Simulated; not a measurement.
# P2Li2S8Cd2, PBE: a self-consistent calculation at fixed positions

Program: an electronic-structure code (development build), plane waves with its own PAW datasets. The cell is a slab in vacuum. It was generated, and needn't be a real material.

## Input

Lengths are in Å, energies in eV and positions fractional. Keys for the starting density, mixing and convergence are left out.

```yaml
crystal:
  lattice:
    - [6.045394, 0.0, 0.0]
    - [2.931095, -5.483149, 0.0]
    - [0.0, 0.0, 18.59516]
  atoms:
    - { symbol: P, position: [0.507697, 0.377785, 0.214326] }
    - { symbol: P, position: [0.215509, 0.968403, 0.493068] }
    - { symbol: Li, position: [0.493955, 0.461084, 0.024901] }
    - { symbol: Li, position: [0.167293, 0.039567, 0.285838] }
    - { symbol: S, position: [0.287496, 0.445882, 0.152165] }
    - { symbol: S, position: [0.965175, 0.947811, 0.406104] }
    - { symbol: S, position: [0.878523, 0.138491, 0.178363] }
    - { symbol: S, position: [0.540802, 0.699542, 0.465735] }
    - { symbol: S, position: [0.599941, 0.64908, 0.2472] }
    - { symbol: S, position: [0.351066, 0.189701, 0.51361] }
    - { symbol: S, position: [0.583608, 0.795911, 0.042801] }
    - { symbol: S, position: [0.33997, 0.323845, 0.33288] }
    - { symbol: Cd, position: [0.841465, 0.735943, 0.168884] }
    - { symbol: Cd, position: [0.552663, 0.300158, 0.420146] }
kpoints:
  mp_grid: { grid: [4, 4, 1], shift: [0.5, 0.5, 0.0] }
magnetization:
  spin_polarized: false
scf:
  occupations: { method: fermi_dirac }
  lower_state_search: "off"
hamiltonian:
  pseudopotentials: { kind: paw }
  xc: pbe
basis:
  ecutwfc: 420
```

## Result

- Free energy: -25645.0610 eV per cell, -1831.7901 eV per atom (its zero depends on the PAW datasets)
- Energy extrapolated to zero smearing: -25644.9183 eV per cell
- Valence electrons: 104
- k-points at the start of the run: 8
- Spin: not polarised

Electrons near each atom are the smooth valence density's integral over a sphere (radii in Å: P 1.39, Li 1.40, S 1.32, Cd 1.40). The spheres may overlap, only waves up to 11 Å⁻¹ are summed, and the values aren't ionic charges.

| Atom | Electrons |
|---|---|
| P 1 | 5.85 |
| P 2 | 5.22 |
| Li 3 | 2.39 |
| Li 4 | 2.51 |
| S 5 | 6.01 |
| S 6 | 5.25 |
| S 7 | 5.35 |
| S 8 | 5.47 |
| S 9 | 5.51 |
| S 10 | 5.55 |
| S 11 | 5.08 |
| S 12 | 5.57 |
| Cd 13 | 18.82 |
| Cd 14 | 19.27 |

Long-wave Fourier components of the smooth valence density, as the integral over the cell of the density times exp(-iG·r), in electrons:

| h k l | d, Å | Re | Im |
|---|---|---|---|
| 0 0 1 | 18.595 | -16.9 | -61.6 |
| 0 0 2 | 9.298 | 4.57 | -2.71 |
| 0 0 3 | 6.198 | -30.5 | -19.4 |
| 0 1 0 | 5.483 | -6.04 | -1.22 |
| 1 0 0 | 5.331 | -21.6 | 13.2 |
| 0 1 1 | 5.259 | -2.16 | 31.3 |
| 0 1 -1 | 5.259 | -8.51 | 16.6 |
| 1 1 0 | 5.257 | -0.20 | 18.1 |
| 1 0 1 | 5.125 | 29.5 | 15.9 |
| 1 0 -1 | 5.125 | 2.56 | 5.41 |
| 1 1 1 | 5.058 | 0.18 | -3.66 |
| 1 1 -1 | 5.058 | -29.4 | -6.35 |
| 0 1 2 | 4.723 | 30.0 | -7.29 |
| 0 1 -2 | 4.723 | -19.1 | -11.6 |

This state isn't known to be the ground state.
